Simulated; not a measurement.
# Ba4OS2, HSE06: a self-consistent calculation at fixed positions

Program: an electronic-structure code (development build), plane waves with its own PAW datasets. The cell is a known structure type with other elements put in, then strained and with its atoms displaced. It was generated, and needn't be a real material.

## Input

Lengths are in Å, energies in eV and positions fractional. Keys for the starting density, mixing and convergence are left out.

```yaml
crystal:
  lattice:
    - [0.003719, 5.164403, -0.020025]
    - [5.186345, 0.003719, -0.024787]
    - [2.638507, 2.619184, -9.083076]
  atoms:
    - { symbol: Ba, position: [0.333646, 0.341398, 0.367399] }
    - { symbol: Ba, position: [0.669242, 0.684374, 0.640648] }
    - { symbol: O, position: [0.514193, 0.505216, 0.97182] }
    - { symbol: S, position: [0.128185, 0.146396, 0.720042] }
    - { symbol: S, position: [0.878394, 0.879994, 0.252623] }
    - { symbol: Ba, position: [0.500415, 0.973288, 0.986906] }
    - { symbol: Ba, position: [0.996267, 0.532818, 0.002768] }
kpoints:
  mp_grid: { grid: [3, 3, 1], shift: [0, 0, 0] }
magnetization:
  spin_polarized: false
scf:
  occupations: { method: fermi_dirac }
hamiltonian:
  pseudopotentials: { kind: paw }
  xc: hse06
basis:
  ecutwfc: 420
```

## Result

The hybrid ran on the mesh above. Its free energy and density were then corrected to a 4×4×2 mesh, by adding the change that a PBE run showed between the two meshes.

- Free energy: -26198.4639 eV per cell, -3742.6377 eV per atom (its zero depends on the PAW datasets)
- Valence electrons: 58
- k-points at the start of the run: 5
- Spin: not polarised

Electrons near each atom are the smooth valence density's integral over a sphere (radii in Å: Ba 1.40, O 0.95, S 1.32). The spheres may overlap, only waves up to 11 Å⁻¹ are summed, and the values aren't ionic charges.

| Atom | Electrons |
|---|---|
| Ba 1 | 7.32 |
| Ba 2 | 7.31 |
| O 3 | 5.64 |
| S 4 | 5.18 |
| S 5 | 5.17 |
| Ba 6 | 7.42 |
| Ba 7 | 7.41 |

Long-wave Fourier components of the smooth valence density, as its integral over the cell times exp(-iG·r), in electrons:

| h k l | d, Å | Re | Im |
|---|---|---|---|
| 0 0 1 | 9.060 | 10.6 | 1.80 |
| 0 1 1 | 4.999 | -3.83 | 2.69 |
| 1 0 1 | 4.977 | -3.96 | -0.45 |
| 0 1 0 | 4.973 | -5.29 | 2.56 |
| 1 0 0 | 4.956 | -5.23 | 0.60 |
| 0 0 2 | 4.530 | 6.82 | 1.31 |
| 0 1 2 | 3.954 | -2.03 | -0.63 |
| 1 0 2 | 3.940 | -2.13 | -3.87 |
| 0 1 -1 | 3.916 | -1.54 | 3.03 |
| 1 0 -1 | 3.910 | -1.28 | 2.87 |
| 1 1 1 | 3.662 | 12.2 | -1.07 |
| 1 -1 0 | 3.657 | 12.3 | 0.51 |
| 1 1 2 | 3.410 | -10.4 | 1.54 |
| 1 -1 -1 | 3.393 | -8.75 | -1.65 |

This state isn't known to be the ground state.
